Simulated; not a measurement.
# TbSi2PdOs, r2SCAN +U: a self-consistent calculation at fixed positions

Program: an electronic-structure code (development build), plane waves with its own PAW datasets. The cell is a crystal's, with a point defect. It was generated, and needn't be a real material.

## Input

Lengths are in Å, energies in eV and positions fractional. Keys for the starting density, mixing and convergence are left out.

```yaml
crystal:
  lattice:
    - [0.081146, 4.250861, -0.018237]
    - [4.168541, 0.081146, -0.113696]
    - [2.260624, 2.187782, -4.838156]
  atoms:
    - { symbol: Tb, position: [0.968262, 0.972751, 0.000761], spin: 6.0 }
    - { symbol: Si, position: [0.396739, 0.381343, 0.208708], spin: 0.0 }
    - { symbol: Si, position: [0.592765, 0.623746, 0.768718], spin: 0.0 }
    - { symbol: Pd, position: [0.749222, 0.286814, 0.477514], spin: 1.0 }
    - { symbol: Os, position: [0.230518, 0.708145, 0.517025], spin: 2.0 }
kpoints:
  mp_grid: { grid: [5, 5, 4], shift: [0.0, 0.0, 0.5] }
magnetization:
  spin_polarized: true
scf:
  occupations: { method: fermi_dirac, width: 0.0629 }
hamiltonian:
  pseudopotentials: { kind: paw }
  xc: r2scan
  hubbard:
    projectors: atomic
    sites:
      - { species: Pd, l: d, u_eff: 3.47 }
      - { species: Tb, l: f, u_eff: 2.14 }
basis:
  ecutwfc: 500
```

## Result

- Free energy: -29620.8046 eV per cell, -5924.1609 eV per atom (its zero depends on the PAW datasets)
- Energy extrapolated to zero smearing: -29620.7882 eV per cell
- Valence electrons: 61
- k-points at the start of the run: 50
- Spin: collinear
- Total spin moment of the cell: about 6.1 μB

Electrons near each atom are the smooth valence density's integral over a sphere (radii in Å: Tb 1.40, Si 1.40, Pd 1.40, Os 1.40). The spheres may overlap, only waves up to 11 Å⁻¹ are summed, and the values aren't ionic charges. The spin moments are the program's own, from other spheres that don't overlap.

| Atom | Electrons | Spin moment, μB |
|---|---|---|
| Tb 1 | 16.71 | 6.05 |
| Si 2 | 3.88 | -0.01 |
| Si 3 | 3.99 | -0.01 |
| Pd 4 | 17.64 | 0.00 |
| Os 5 | 14.97 | -0.01 |

Long-wave Fourier components of the smooth valence density, as its integral over the cell times exp(-iG·r), in electrons:

| h k l | d, Å | Re | Im |
|---|---|---|---|
| 0 0 1 | 4.767 | -11.5 | -0.75 |
| 0 1 1 | 3.894 | 13.3 | 4.61 |
| 1 0 1 | 3.891 | 12.5 | 0.09 |
| 1 0 0 | 3.870 | 11.6 | 5.11 |
| 0 1 0 | 3.739 | 4.52 | -0.15 |
| 1 1 1 | 3.031 | -7.63 | 2.81 |
| 1 -1 0 | 2.918 | -6.73 | -1.01 |
| 1 1 2 | 2.612 | 27.8 | 5.56 |
| 0 1 2 | 2.596 | 10.6 | -0.94 |
| 1 0 2 | 2.554 | 6.78 | 4.22 |
| 1 0 -1 | 2.536 | 7.01 | -0.72 |
| 1 -1 -1 | 2.527 | 27.6 | 1.00 |
| 1 1 0 | 2.507 | 25.8 | 4.06 |
| 0 1 -1 | 2.461 | 16.0 | 4.08 |

This state isn't known to be the ground state. An open f shell has many self-consistent states, and a run often ends in a higher one.
